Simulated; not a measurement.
# Mg2Ba2Ge2, a composed functional: a self-consistent calculation at fixed positions

Program: an electronic-structure code (development build), plane waves with its own PAW datasets. The cell is strained, with displaced atoms. It was generated, and needn't be a real material.

## Input

Lengths are in Å, energies in eV and positions fractional. Keys for the starting density, mixing and convergence are left out.

```yaml
crystal:
  lattice:
    - [4.680974, 0.001458, -0.013908]
    - [0.001458, 4.56726, -0.00172]
    - [-0.02374, -0.002935, 7.861216]
  atoms:
    - { symbol: Mg, position: [0.995413, 0.983156, 0.000925] }
    - { symbol: Mg, position: [0.582256, 0.492721, 0.026118] }
    - { symbol: Ba, position: [0.500196, 0.985344, 0.689035] }
    - { symbol: Ba, position: [0.982073, 0.477768, 0.343737] }
    - { symbol: Ge, position: [0.542072, 0.992165, 0.19331] }
    - { symbol: Ge, position: [0.006641, 0.49852, 0.783607] }
kpoints:
  mp_grid: { grid: [4, 4, 3], shift: [0.5, 0.5, 0.5] }
magnetization:
  spin_polarized: false
scf:
  occupations: { method: gaussian, width: 0.0409 }
  lower_state_search: "off"
hamiltonian:
  pseudopotentials: { kind: paw }
  xc:
    exchange: { pbe: { weight: 1.0, kappa: 0.626, mu: 0.1052 } }
    correlation: { pbe: { weight: 1.0, beta: 0.0767 } }
basis:
  ecutwfc: 420
```

## Result

- Free energy: -23939.1419 eV per cell, -3989.8570 eV per atom (its zero depends on the PAW datasets)
- Energy extrapolated to zero smearing: -23939.1419 eV per cell
- Valence electrons: 68
- k-points at the start of the run: 24
- Spin: not polarised

Electrons near each atom are the smooth valence density's integral over a sphere (radii in Å: Mg 1.40, Ba 1.40, Ge 1.40). The spheres may overlap, only waves up to 11 Å⁻¹ are summed, and the values aren't ionic charges.

| Atom | Electrons |
|---|---|
| Mg 1 | 9.01 |
| Mg 2 | 9.08 |
| Ba 3 | 7.38 |
| Ba 4 | 7.39 |
| Ge 5 | 12.94 |
| Ge 6 | 12.85 |

Long-wave Fourier components of the smooth valence density, as the integral over the cell of the density times exp(-iG·r), in electrons:

| h k l | d, Å | Re | Im |
|---|---|---|---|
| 0 0 1 | 7.861 | 18.3 | -0.20 |
| 1 0 0 | 4.681 | 1.44 | 7.72 |
| 0 1 0 | 4.567 | 0.00 | 0.69 |
| 1 0 -1 | 4.032 | -5.62 | -8.41 |
| 1 0 1 | 4.011 | 3.13 | 17.9 |
| 0 1 -1 | 3.950 | 3.00 | 12.1 |
| 0 1 1 | 3.948 | 2.06 | -10.4 |
| 0 0 2 | 3.931 | -9.11 | -4.20 |
| 1 1 0 | 3.270 | -14.0 | -1.15 |
| 1 -1 0 | 3.268 | -14.2 | -0.33 |
| 1 1 -1 | 3.024 | 10.5 | 1.21 |
| 1 -1 -1 | 3.022 | 9.52 | -1.18 |
| 1 0 -2 | 3.019 | -1.93 | -15.7 |
| 1 1 1 | 3.014 | 11.9 | -2.90 |

This state isn't known to be the ground state.
